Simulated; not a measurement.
# Ge3MoBi4, a composed functional: a self-consistent calculation at fixed positions

Program: an electronic-structure code (development build), plane waves with its own PAW datasets. The cell is a crystal's, with a point defect. It was generated, and needn't be a real material.

## Input

Lengths are in Å, energies in eV and positions fractional. Keys for the starting density, mixing and convergence are left out.

```yaml
crystal:
  lattice:
    - [8.519511, 0.001473, -0.001681]
    - [2.12889, -5.718485, -0.000951]
    - [0.000866, -0.000408, -4.389924]
  atoms:
    - { symbol: Ge, position: [0.219255, 0.168306, 0.7409] }
    - { symbol: Ge, position: [0.721629, 0.241061, 0.785897] }
    - { symbol: Mo, position: [0.297899, 0.810598, 0.23623] }
    - { symbol: Ge, position: [0.771222, 0.832557, 0.241013] }
    - { symbol: Bi, position: [0.114035, 0.719435, 0.731891] }
    - { symbol: Bi, position: [0.575573, 0.719066, 0.73892] }
    - { symbol: Bi, position: [0.422505, 0.307444, 0.200112] }
    - { symbol: Bi, position: [0.881445, 0.331391, 0.231794] }
kpoints:
  mp_grid: { grid: [3, 3, 4], shift: [0.0, 0.5, 0.0] }
magnetization:
  spin_polarized: false
scf:
  occupations: { method: fermi_dirac }
  lower_state_search: "off"
hamiltonian:
  pseudopotentials: { kind: paw }
  xc:
    exchange: { pbe: { weight: 1.0, kappa: 0.551, mu: 0.2687 } }
    correlation: { pbe: { weight: 1.0, beta: 0.0597 } }
basis:
  ecutwfc: 420
```

## Result

- Free energy: -67781.4353 eV per cell, -8472.6794 eV per atom (its zero depends on the PAW datasets)
- Energy extrapolated to zero smearing: -67781.3140 eV per cell
- Valence electrons: 116
- k-points at the start of the run: 19
- Spin: not polarised

Electrons near each atom are the smooth valence density's integral over a sphere (radii in Å: Ge 1.40, Mo 1.40, Bi 1.40). The spheres may overlap, only waves up to 11 Å⁻¹ are summed, and the values aren't ionic charges.

| Atom | Electrons |
|---|---|
| Ge 1 | 12.67 |
| Ge 2 | 12.91 |
| Mo 3 | 12.40 |
| Ge 4 | 12.62 |
| Bi 5 | 12.84 |
| Bi 6 | 12.86 |
| Bi 7 | 12.79 |
| Bi 8 | 12.87 |

Long-wave Fourier components of the smooth valence density, as its integral over the cell times exp(-iG·r), in electrons:

| h k l | d, Å | Re | Im |
|---|---|---|---|
| 1 0 0 | 7.985 | -5.66 | 0.99 |
| 0 1 0 | 5.719 | 2.21 | 0.35 |
| 1 1 0 | 5.681 | 5.93 | -5.91 |
| 0 0 1 | 4.390 | 6.03 | 1.37 |
| 1 -1 0 | 4.031 | -3.88 | -3.28 |
| 2 0 0 | 3.992 | -25.6 | 0.56 |
| 2 1 0 | 3.991 | 1.66 | 0.48 |
| 1 0 1 | 3.847 | 3.23 | 3.87 |
| 1 0 -1 | 3.846 | -8.85 | 1.32 |
| 0 1 1 | 3.483 | 1.89 | -4.47 |
| 0 1 -1 | 3.482 | -3.43 | -7.02 |
| 1 1 1 | 3.474 | 8.25 | 6.68 |
| 1 1 -1 | 3.473 | -3.46 | -2.09 |
| 1 2 0 | 3.051 | -8.01 | -3.60 |

This state isn't known to be the ground state.
